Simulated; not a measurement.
# O2Ho2Se, a composed functional: a self-consistent calculation at fixed positions

Program: an electronic-structure code (development build), plane waves with its own PAW datasets. The cell is a known structure type with other elements put in, at an estimated volume. It was generated, and needn't be a real material.

## Input

Lengths are in Å, energies in eV and positions fractional. Keys for the starting density, mixing and convergence are left out.

```yaml
crystal:
  lattice:
    - [3.869726, 0.0, 0.0]
    - [-1.934863, 3.351282, 0.0]
    - [0.0, 0.0, 6.881213]
  atoms:
    - { symbol: O, position: [0.3333, 0.6667, 0.62] }
    - { symbol: O, position: [0.6667, 0.3333, 0.38] }
    - { symbol: Ho, position: [0.3333, 0.6667, 0.29] }
    - { symbol: Ho, position: [0.6667, 0.3333, 0.71] }
    - { symbol: Se, position: [0.0, 0.0, 0.0] }
kpoints:
  mp_grid: { grid: [5, 5, 3], shift: [0.0, 0.0, 0.0] }
magnetization:
  spin_polarized: false
scf:
  occupations: { method: fermi_dirac }
  lower_state_search: "off"
hamiltonian:
  pseudopotentials: { kind: paw }
  xc: { exchange: { rpbe: 0.64, pbe: 0.36 }, correlation: lyp }
basis:
  ecutwfc: 420
```

## Result

- Free energy: -29250.3396 eV per cell, -5850.0679 eV per atom (its zero depends on the PAW datasets)
- Energy extrapolated to zero smearing: -29249.7202 eV per cell
- Valence electrons: 70
- k-points at the start of the run: 24
- Spin: not polarised

Electrons near each atom are the smooth valence density's integral over a sphere (radii in Å: O 0.95, Ho 1.40, Se 1.40). The spheres may overlap, only waves up to 11 Å⁻¹ are summed, and the values aren't ionic charges.

| Atom | Electrons |
|---|---|
| O 1 | 5.68 |
| O 2 | 5.68 |
| Ho 3 | 18.98 |
| Ho 4 | 18.98 |
| Se 5 | 15.14 |

Long-wave Fourier components of the smooth valence density, as its integral over the cell times exp(-iG·r), in electrons:

| h k l | d, Å | Re | Im |
|---|---|---|---|
| 0 0 1 | 6.881 | -2.97 | 0.00 |
| 0 0 2 | 3.441 | -13.3 | 0.00 |
| 0 1 0 | 3.351 | -7.72 | 0.00 |
| 1 0 0 | 3.351 | -7.72 | 0.00 |
| 1 -1 0 | 3.351 | -7.75 | 0.00 |
| 0 1 1 | 3.013 | 35.1 | 0.00 |
| 0 1 -1 | 3.013 | 0.38 | 0.00 |
| 1 0 1 | 3.013 | 0.38 | 0.00 |
| 1 0 -1 | 3.013 | 35.1 | 0.00 |
| 1 -1 1 | 3.013 | 35.1 | 0.00 |
| 1 -1 -1 | 3.013 | 0.39 | 0.00 |
| 0 1 2 | 2.401 | 16.0 | 0.00 |
| 0 1 -2 | 2.401 | 21.9 | 0.00 |
| 1 0 2 | 2.401 | 21.9 | 0.00 |

This state isn't known to be the ground state.
